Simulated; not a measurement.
# CuCr2S4, r2SCAN: a self-consistent calculation at fixed positions

Program: an electronic-structure code (development build), plane waves with its own PAW datasets. The cell is a known structure type with other elements put in, then strained and with its atoms displaced. It was generated, and needn't be a real material.

## Input

Lengths are in Å, energies in eV and positions fractional. Keys for the starting density, mixing and convergence are left out.

```yaml
crystal:
  lattice:
    - [-0.119363, 3.564016, -0.062758]
    - [5.78265, -0.207315, -0.080879]
    - [-2.775812, 1.984296, -5.716837]
  atoms:
    - { symbol: Cu, position: [0.535073, 0.483444, 0.979672] }
    - { symbol: Cr, position: [0.243776, 0.773376, 0.537345] }
    - { symbol: Cr, position: [0.748631, 0.249809, 0.483152] }
    - { symbol: S, position: [0.832359, 0.475263, 0.255] }
    - { symbol: S, position: [0.155705, 0.530361, 0.727717] }
    - { symbol: S, position: [0.359614, 0.945104, 0.222679] }
    - { symbol: S, position: [0.630014, 0.055471, 0.754497] }
kpoints:
  mp_grid: { grid: [5, 4, 3], shift: [0.0, 0.5, 0.0] }
magnetization:
  spin_polarized: false
scf:
  occupations: { method: fermi_dirac, width: 0.0162 }
  lower_state_search: "off"
hamiltonian:
  pseudopotentials: { kind: paw }
  xc: r2scan
basis:
  ecutwfc: 500
```

## Result

- Free energy: -17021.1814 eV per cell, -2431.5973 eV per atom (its zero depends on the PAW datasets)
- Energy extrapolated to zero smearing: -17021.1763 eV per cell
- Valence electrons: 71
- k-points at the start of the run: 30
- Spin: not polarised

Electrons near each atom are the smooth valence density's integral over a sphere (radii in Å: Cu 1.40, Cr 1.40, S 1.32). The spheres may overlap, only waves up to 11 Å⁻¹ are summed, and the values aren't ionic charges.

| Atom | Electrons |
|---|---|
| Cu 1 | 18.63 |
| Cr 2 | 13.38 |
| Cr 3 | 13.31 |
| S 4 | 5.38 |
| S 5 | 5.52 |
| S 6 | 5.24 |
| S 7 | 5.42 |

Long-wave Fourier components of the smooth valence density, as the integral over the cell of the density times exp(-iG·r), in electrons:

| h k l | d, Å | Re | Im |
|---|---|---|---|
| 0 0 1 | 5.720 | -6.65 | 3.77 |
| 0 1 0 | 5.248 | -15.6 | -1.77 |
| 0 1 -1 | 5.056 | -14.6 | 0.38 |
| 1 0 1 | 3.432 | -12.1 | 1.23 |
| 1 0 0 | 3.360 | -15.4 | 3.35 |
| 0 1 1 | 3.251 | -17.3 | -2.66 |
| 1 -1 1 | 3.127 | 26.6 | -3.09 |
| 0 1 -2 | 3.115 | -19.9 | 2.09 |
| 1 1 0 | 2.936 | 28.9 | -2.66 |
| 0 2 -1 | 2.884 | 27.6 | 0.06 |
| 0 0 2 | 2.860 | 21.3 | 0.21 |
| 1 -1 2 | 2.752 | 3.77 | 0.79 |
| 1 -1 0 | 2.735 | -10.8 | -6.42 |
| 1 1 1 | 2.671 | -10.5 | 1.39 |

This state isn't known to be the ground state. Spin polarisation was switched off, and a magnetic state may lie much lower.
